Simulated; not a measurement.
# CaAl2Si4Ir2Lu2, r2SCAN: a self-consistent calculation at fixed positions

Program: an electronic-structure code (development build), plane waves with its own PAW datasets. The cell is a stack of two films. It was generated, and needn't be a real material.

## Input

Lengths are in Å, energies in eV and positions fractional. Keys for the starting density, mixing and convergence are left out.

```yaml
crystal:
  lattice:
    - [4.061721, 0.001865, -0.04387]
    - [2.032472, 3.545611, -0.023893]
    - [-0.157949, -0.00814, 14.707057]
  atoms:
    - { symbol: Ca, position: [0.762946, 0.308002, 0.400612] }
    - { symbol: Al, position: [0.060305, 0.635834, 0.244195] }
    - { symbol: Al, position: [0.38631, 0.994104, 0.120638] }
    - { symbol: Si, position: [0.153432, 0.580426, 0.057666] }
    - { symbol: Si, position: [0.439566, 0.987992, 0.280288] }
    - { symbol: Si, position: [0.49953, 0.139806, 0.933616] }
    - { symbol: Si, position: [0.930118, 0.40548, 0.688331] }
    - { symbol: Ir, position: [0.535104, 0.182277, 0.687922] }
    - { symbol: Ir, position: [0.950536, 0.394046, 0.923232] }
    - { symbol: Lu, position: [0.202368, 0.786569, 0.58437] }
    - { symbol: Lu, position: [0.1856, 0.818588, 0.811064] }
kpoints:
  mp_grid: { grid: [5, 5, 2], shift: [0.0, 0.0, 0.5] }
magnetization:
  spin_polarized: false
scf:
  occupations: { method: fermi_dirac, width: 0.0111 }
  lower_state_search: "off"
hamiltonian:
  pseudopotentials: { kind: paw }
  xc: r2scan
basis:
  ecutwfc: 500
```

## Result

- Free energy: -58844.2006 eV per cell, -5349.4728 eV per atom (its zero depends on the PAW datasets)
- Energy extrapolated to zero smearing: -58844.1992 eV per cell
- Valence electrons: 116
- k-points at the start of the run: 25
- Spin: not polarised

Electrons near each atom are the smooth valence density's integral over a sphere (radii in Å: Ca 1.40, Al 1.40, Si 1.40, Ir 1.40, Lu 1.40). The spheres may overlap, only waves up to 11 Å⁻¹ are summed, and the values aren't ionic charges.

| Atom | Electrons |
|---|---|
| Ca 1 | 8.47 |
| Al 2 | 2.30 |
| Al 3 | 2.34 |
| Si 4 | 3.64 |
| Si 5 | 3.73 |
| Si 6 | 4.62 |
| Si 7 | 4.37 |
| Ir 8 | 16.60 |
| Ir 9 | 16.64 |
| Lu 10 | 23.05 |
| Lu 11 | 23.11 |

Long-wave Fourier components of the smooth valence density, as its integral over the cell times exp(-iG·r), in electrons:

| h k l | d, Å | Re | Im |
|---|---|---|---|
| 0 0 1 | 14.704 | -4.38 | 47.8 |
| 0 0 2 | 7.352 | -7.74 | 2.76 |
| 0 0 3 | 4.902 | 2.29 | 15.2 |
| 0 0 4 | 3.676 | -17.5 | -7.99 |
| 0 1 0 | 3.545 | 5.81 | 11.1 |
| 1 1 0 | 3.525 | 29.8 | 0.79 |
| 1 0 0 | 3.522 | 12.5 | -25.1 |
| 0 1 -1 | 3.447 | 4.73 | -15.8 |
| 0 1 1 | 3.445 | -21.2 | 1.97 |
| 1 1 -1 | 3.443 | -12.4 | -28.3 |
| 1 0 -1 | 3.440 | -12.0 | -1.43 |
| 1 1 1 | 3.413 | -25.6 | 10.2 |
| 1 0 1 | 3.412 | 32.3 | 9.73 |
| 1 1 -2 | 3.203 | -20.9 | -8.37 |

This state isn't known to be the ground state.
